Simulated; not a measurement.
# LuSe, PBE: a self-consistent calculation at fixed positions

Program: an electronic-structure code (development build), plane waves with its own PAW datasets. The cell is a known structure type with other elements put in, then strained and with its atoms displaced. It was generated, and needn't be a real material.

## Input

Lengths are in Å, energies in eV and positions fractional. Keys for the starting density, mixing and convergence are left out.

```yaml
crystal:
  lattice:
    - [-0.018756, 2.798706, 2.848167]
    - [2.850452, 0.008631, 2.820779]
    - [2.868771, 2.789637, -0.009688]
  atoms:
    - { symbol: Lu, position: [0.92585, 0.985844, 0.984169] }
    - { symbol: Se, position: [0.409335, 0.57057, 0.584473] }
kpoints:
  mp_grid: { grid: [6, 6, 6], shift: [0.0, 0.0, 0.0] }
magnetization:
  spin_polarized: false
scf:
  occupations: { method: fermi_dirac }
  lower_state_search: "off"
hamiltonian:
  pseudopotentials: { kind: paw }
  xc: pbe
basis:
  ecutwfc: 420
```

## Result

- Free energy: -20203.3972 eV per cell, -10101.6986 eV per atom (its zero depends on the PAW datasets)
- Energy extrapolated to zero smearing: -20203.3736 eV per cell
- Valence electrons: 41
- k-points at the start of the run: 112
- Spin: not polarised

Electrons near each atom are the smooth valence density's integral over a sphere (radii in Å: Lu 1.40, Se 1.40). The spheres may overlap, only waves up to 11 Å⁻¹ are summed, and the values aren't ionic charges.

| Atom | Electrons |
|---|---|
| Lu 1 | 23.12 |
| Se 2 | 15.37 |

Long-wave Fourier components of the smooth valence density, as its integral over the cell times exp(-iG·r), in electrons:

| h k l | d, Å | Re | Im |
|---|---|---|---|
| 1 0 0 | 3.291 | 6.39 | 1.87 |
| 0 0 1 | 3.277 | 8.02 | 7.69 |
| 1 1 1 | 3.263 | 3.73 | 15.6 |
| 0 1 0 | 3.249 | 7.53 | 6.57 |
| 0 1 1 | 2.869 | 22.3 | -5.58 |
| 1 1 0 | 2.839 | 24.6 | 10.1 |
| 1 0 1 | 2.790 | 24.2 | 9.23 |
| 1 0 -1 | 2.031 | 15.4 | 11.6 |
| 1 2 1 | 2.005 | 14.4 | 2.65 |
| 1 -1 0 | 2.000 | 15.7 | 11.2 |
| 1 1 2 | 2.000 | 13.8 | 2.31 |
| 2 1 1 | 1.996 | 13.2 | 12.6 |
| 0 1 -1 | 1.984 | 20.2 | 0.55 |
| 1 -1 -1 | 1.731 | 10.0 | -3.60 |

This state isn't known to be the ground state.
